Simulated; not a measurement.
# Sb2Cl2Br2, PBE: a self-consistent calculation at fixed positions

Program: an electronic-structure code (development build), plane waves with its own PAW datasets. The cell is a known structure type with other elements put in, then strained and with its atoms displaced. It was generated, and needn't be a real material.

## Input

Lengths are in Å, energies in eV and positions fractional. Keys for the starting density, mixing and convergence are left out.

```yaml
crystal:
  lattice:
    - [7.375991, -0.118703, 0.379688]
    - [0.502287, 5.470006, 3.574253]
    - [-0.934849, -1.040991, 3.687268]
  atoms:
    - { symbol: Sb, position: [0.759618, 0.516401, 0.630119] }
    - { symbol: Sb, position: [0.240229, 0.470459, 0.406167] }
    - { symbol: Cl, position: [0.116007, 0.26131, 0.922406] }
    - { symbol: Cl, position: [0.912091, 0.7664, 0.079815] }
    - { symbol: Br, position: [0.645428, 0.194853, 0.205695] }
    - { symbol: Br, position: [0.342687, 0.81045, 0.792439] }
kpoints:
  mp_grid: { grid: [3, 3, 5], shift: [0.0, 0.5, 0.5] }
magnetization:
  spin_polarized: false
scf:
  occupations: { method: fermi_dirac }
  lower_state_search: "off"
hamiltonian:
  pseudopotentials: { kind: paw }
  xc: pbe
basis:
  ecutwfc: 420
```

## Result

- Free energy: -20695.4858 eV per cell, -3449.2476 eV per atom (its zero depends on the PAW datasets)
- Energy extrapolated to zero smearing: -20695.4278 eV per cell
- Valence electrons: 58
- k-points at the start of the run: 23
- Spin: not polarised

Electrons near each atom are the smooth valence density's integral over a sphere (radii in Å: Sb 1.40, Cl 1.28, Br 1.40). The spheres may overlap, only waves up to 11 Å⁻¹ are summed, and the values aren't ionic charges.

| Atom | Electrons |
|---|---|
| Sb 1 | 12.74 |
| Sb 2 | 12.80 |
| Cl 3 | 6.21 |
| Cl 4 | 6.12 |
| Br 5 | 5.95 |
| Br 6 | 5.97 |

Long-wave Fourier components of the smooth valence density, as its integral over the cell times exp(-iG·r), in electrons:

| h k l | d, Å | Re | Im |
|---|---|---|---|
| 1 0 0 | 7.179 | 4.44 | -1.13 |
| 0 1 0 | 6.237 | -21.0 | -1.04 |
| 1 1 0 | 5.100 | -5.32 | 1.03 |
| 1 -1 0 | 4.394 | -0.94 | -0.57 |
| 0 0 1 | 3.704 | -5.58 | 1.74 |
| 0 1 1 | 3.699 | 11.5 | -1.30 |
| 1 0 -1 | 3.631 | 8.49 | 0.85 |
| 2 0 0 | 3.589 | -19.7 | -0.58 |
| 1 -1 -1 | 3.476 | -6.36 | -0.96 |
| 2 1 0 | 3.333 | 4.15 | 2.38 |
| 1 1 1 | 3.127 | 19.1 | -0.67 |
| 0 2 0 | 3.118 | 5.49 | 2.89 |
| 1 0 1 | 3.033 | -1.61 | 0.88 |
| 1 2 0 | 3.030 | 6.23 | 2.02 |

This state isn't known to be the ground state.
